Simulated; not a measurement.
# H4Cl4, r2SCAN: a self-consistent calculation at fixed positions

Program: an electronic-structure code (development build), plane waves with its own PAW datasets. The cell is a known structure type with other elements put in, at an estimated volume, with no exact symmetry. It was generated, and needn't be a real material.

## Input

Lengths are in Å, energies in eV and positions fractional. Keys for the starting density, mixing and convergence are left out.

```yaml
crystal:
  lattice:
    - [-2.75249627, 2.64106545, 5.45030616]
    - [2.72633465, -2.81574713, 5.5245672]
    - [2.86217211, 2.85116294, -0.05021083]
  atoms:
    - { symbol: H, position: [0.998007, 0.992438, 0.971207] }
    - { symbol: H, position: [0.989353, 0.505561, 0.50421] }
    - { symbol: H, position: [0.496828, 0.986701, 0.485338] }
    - { symbol: H, position: [0.499587, 0.486509, 0.029142] }
    - { symbol: Cl, position: [0.249183, 0.251891, 0.010068] }
    - { symbol: Cl, position: [0.243669, 0.752441, 0.48705] }
    - { symbol: Cl, position: [0.753359, 0.24794, 0.473363] }
    - { symbol: Cl, position: [0.739455, 0.762515, 0.003338] }
kpoints:
  mp_grid: { grid: [3, 3, 5], shift: [0.0, 0.0, 0.0] }
magnetization:
  spin_polarized: false
scf:
  occupations: { method: fermi_dirac }
  lower_state_search: "off"
hamiltonian:
  pseudopotentials: { kind: paw }
  xc: r2scan
basis:
  ecutwfc: 500
```

## Result

- Free energy: -4387.8788 eV per cell, -548.4848 eV per atom (its zero depends on the PAW datasets)
- Energy extrapolated to zero smearing: -4387.8562 eV per cell
- Valence electrons: 32
- k-points at the start of the run: 23
- Spin: not polarised

Electrons near each atom are the smooth valence density's integral over a sphere (radii in Å: H 0.66, Cl 1.28). The spheres may overlap, only waves up to 11 Å⁻¹ are summed, and the values aren't ionic charges.

| Atom | Electrons |
|---|---|
| H 1 | 0.28 |
| H 2 | 0.28 |
| H 3 | 0.28 |
| H 4 | 0.28 |
| Cl 5 | 5.94 |
| Cl 6 | 5.94 |
| Cl 7 | 5.94 |
| Cl 8 | 5.94 |

Long-wave Fourier components of the smooth valence density, as its integral over the cell times exp(-iG·r), in electrons:

| h k l | d, Å | Re | Im |
|---|---|---|---|
| 0 1 0 | 6.378 | 0.57 | 0.03 |
| 1 0 0 | 6.263 | 0.00 | 0.02 |
| 1 1 0 | 5.485 | 0.00 | 0.21 |
| 0 0 1 | 4.039 | 0.06 | -1.65 |
| 1 -1 0 | 3.866 | -0.04 | 0.55 |
| 0 1 -1 | 3.430 | 0.70 | -0.21 |
| 1 0 -1 | 3.422 | -0.67 | -0.16 |
| 0 1 1 | 3.395 | -0.36 | -0.03 |
| 1 0 1 | 3.367 | -0.31 | 0.20 |
| 1 2 0 | 3.331 | -0.29 | -0.09 |
| 1 1 -1 | 3.293 | -13.7 | 0.79 |
| 2 1 0 | 3.281 | 0.58 | 0.02 |
| 1 1 1 | 3.214 | -13.3 | -0.43 |
| 0 2 0 | 3.189 | -13.2 | 0.91 |

This state isn't known to be the ground state.
